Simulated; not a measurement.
# F6NaBiSe2, r2SCAN: a self-consistent calculation at fixed positions

Program: an electronic-structure code (development build), plane waves with its own PAW datasets. The cell is a known structure type with other elements put in, at an estimated volume. It was generated, and needn't be a real material.

## Input

Lengths are in Å, energies in eV and positions fractional. Keys for the starting density, mixing and convergence are left out.

```yaml
crystal:
  lattice:
    - [0.0, 4.295394, 4.295394]
    - [4.295394, 0.0, 4.295394]
    - [4.295394, 4.295394, 0.0]
  atoms:
    - { symbol: F, position: [0.76, 0.24, 0.24] }
    - { symbol: F, position: [0.24, 0.76, 0.24] }
    - { symbol: F, position: [0.24, 0.76, 0.76] }
    - { symbol: F, position: [0.76, 0.24, 0.76] }
    - { symbol: F, position: [0.24, 0.24, 0.76] }
    - { symbol: F, position: [0.76, 0.76, 0.24] }
    - { symbol: Na, position: [0.5, 0.5, 0.5] }
    - { symbol: Bi, position: [0.0, 0.0, 0.0] }
    - { symbol: Se, position: [0.25, 0.25, 0.25] }
    - { symbol: Se, position: [0.75, 0.75, 0.75] }
kpoints:
  mp_grid: { grid: [4, 4, 4], shift: [0.0, 0.0, 0.0] }
magnetization:
  spin_polarized: false
scf:
  occupations: { method: fermi_dirac }
  lower_state_search: "off"
hamiltonian:
  pseudopotentials: { kind: paw }
  xc: r2scan
basis:
  ecutwfc: 500
```

## Result

- Free energy: -29709.2010 eV per cell, -2970.9201 eV per atom (its zero depends on the PAW datasets)
- Energy extrapolated to zero smearing: -29708.9478 eV per cell
- Valence electrons: 98
- k-points at the start of the run: 8
- Spin: not polarised

Electrons near each atom are the smooth valence density's integral over a sphere (radii in Å: F 0.96, Na 1.40, Bi 1.40, Se 1.40). The spheres may overlap, only waves up to 11 Å⁻¹ are summed, and the values aren't ionic charges.

| Atom | Electrons |
|---|---|
| F 1 | 6.71 |
| F 2 | 6.71 |
| F 3 | 6.71 |
| F 4 | 6.71 |
| F 5 | 6.71 |
| F 6 | 6.71 |
| Na 7 | 8.53 |
| Bi 8 | 13.05 |
| Se 9 | 14.45 |
| Se 10 | 14.45 |

Long-wave Fourier components of the smooth valence density, as its integral over the cell times exp(-iG·r), in electrons:

| h k l | d, Å | Re | Im |
|---|---|---|---|
| 0 0 1 | 4.960 | 5.76 | 0.00 |
| 0 1 0 | 4.960 | 5.76 | 0.00 |
| 1 0 0 | 4.960 | 5.76 | 0.00 |
| 1 1 1 | 4.960 | 5.76 | 0.00 |
| 0 1 1 | 4.295 | 4.57 | 0.00 |
| 1 0 1 | 4.295 | 4.57 | 0.00 |
| 1 1 0 | 4.295 | 4.57 | 0.00 |
| 0 1 -1 | 3.037 | 25.3 | 0.00 |
| 1 0 -1 | 3.037 | 25.3 | 0.00 |
| 1 1 2 | 3.037 | 25.3 | 0.00 |
| 1 2 1 | 3.037 | 25.3 | 0.00 |
| 1 -1 0 | 3.037 | 25.3 | 0.00 |
| 2 1 1 | 3.037 | 25.3 | 0.00 |
| 0 1 2 | 2.590 | -0.25 | 0.00 |

This state isn't known to be the ground state.
